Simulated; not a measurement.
# SiRh3Y, PBE: a self-consistent calculation at fixed positions

Program: an electronic-structure code (development build), plane waves with its own PAW datasets. The cell is a known structure type with other elements put in, then strained and with its atoms displaced. It was generated, and needn't be a real material.

## Input

Lengths are in Å, energies in eV and positions fractional. Keys for the starting density, mixing and convergence are left out.

```yaml
crystal:
  lattice:
    - [4.39218, 0.025517, -0.04496]
    - [0.025517, 4.389291, 0.05745]
    - [-0.04496, 0.05745, 4.2809]
  atoms:
    - { symbol: Si, position: [0.531512, 0.479296, 0.512559] }
    - { symbol: Rh, position: [0.987112, 0.500801, 0.502534] }
    - { symbol: Rh, position: [0.507743, 0.002971, 0.511468] }
    - { symbol: Rh, position: [0.495061, 0.505921, 0.98621] }
    - { symbol: "Y", position: [0.999289, 0.005242, 0.980303] }
kpoints:
  mp_grid: { grid: [4, 4, 4], shift: [0.0, 0.0, 0.0] }
magnetization:
  spin_polarized: false
scf:
  occupations: { method: fermi_dirac }
  lower_state_search: "off"
hamiltonian:
  pseudopotentials: { kind: paw }
  xc: pbe
basis:
  ecutwfc: 420
```

## Result

- Free energy: -23695.3980 eV per cell, -4739.0796 eV per atom (its zero depends on the PAW datasets)
- Energy extrapolated to zero smearing: -23695.3896 eV per cell
- Valence electrons: 66
- k-points at the start of the run: 36
- Spin: not polarised

Electrons near each atom are the smooth valence density's integral over a sphere (radii in Å: Si 1.40, Rh 1.40, Y 1.40). The spheres may overlap, only waves up to 11 Å⁻¹ are summed, and the values aren't ionic charges.

| Atom | Electrons |
|---|---|
| Si 1 | 5.79 |
| Rh 2 | 16.59 |
| Rh 3 | 16.55 |
| Rh 4 | 16.62 |
| Y 5 | 8.84 |

Long-wave Fourier components of the smooth valence density, as its integral over the cell times exp(-iG·r), in electrons:

| h k l | d, Å | Re | Im |
|---|---|---|---|
| 1 0 0 | 4.391 | -8.38 | 1.86 |
| 0 1 0 | 4.388 | -8.38 | -0.24 |
| 0 0 1 | 4.279 | -8.37 | 3.46 |
| 1 1 0 | 3.123 | -4.40 | -0.43 |
| 0 1 1 | 3.105 | -4.41 | 0.79 |
| 1 0 -1 | 3.097 | -4.43 | -1.02 |
| 1 -1 0 | 3.085 | -4.52 | -0.13 |
| 1 0 1 | 3.033 | -4.54 | -3.00 |
| 0 1 -1 | 3.023 | -4.46 | 0.35 |
| 1 -1 -1 | 2.543 | 31.0 | 0.98 |
| 1 1 1 | 2.527 | 30.7 | 0.56 |
| 1 1 -1 | 2.518 | 30.6 | -0.61 |
| 1 -1 1 | 2.464 | 29.8 | 2.04 |
| 2 0 0 | 2.196 | 26.3 | 0.90 |

This state isn't known to be the ground state.
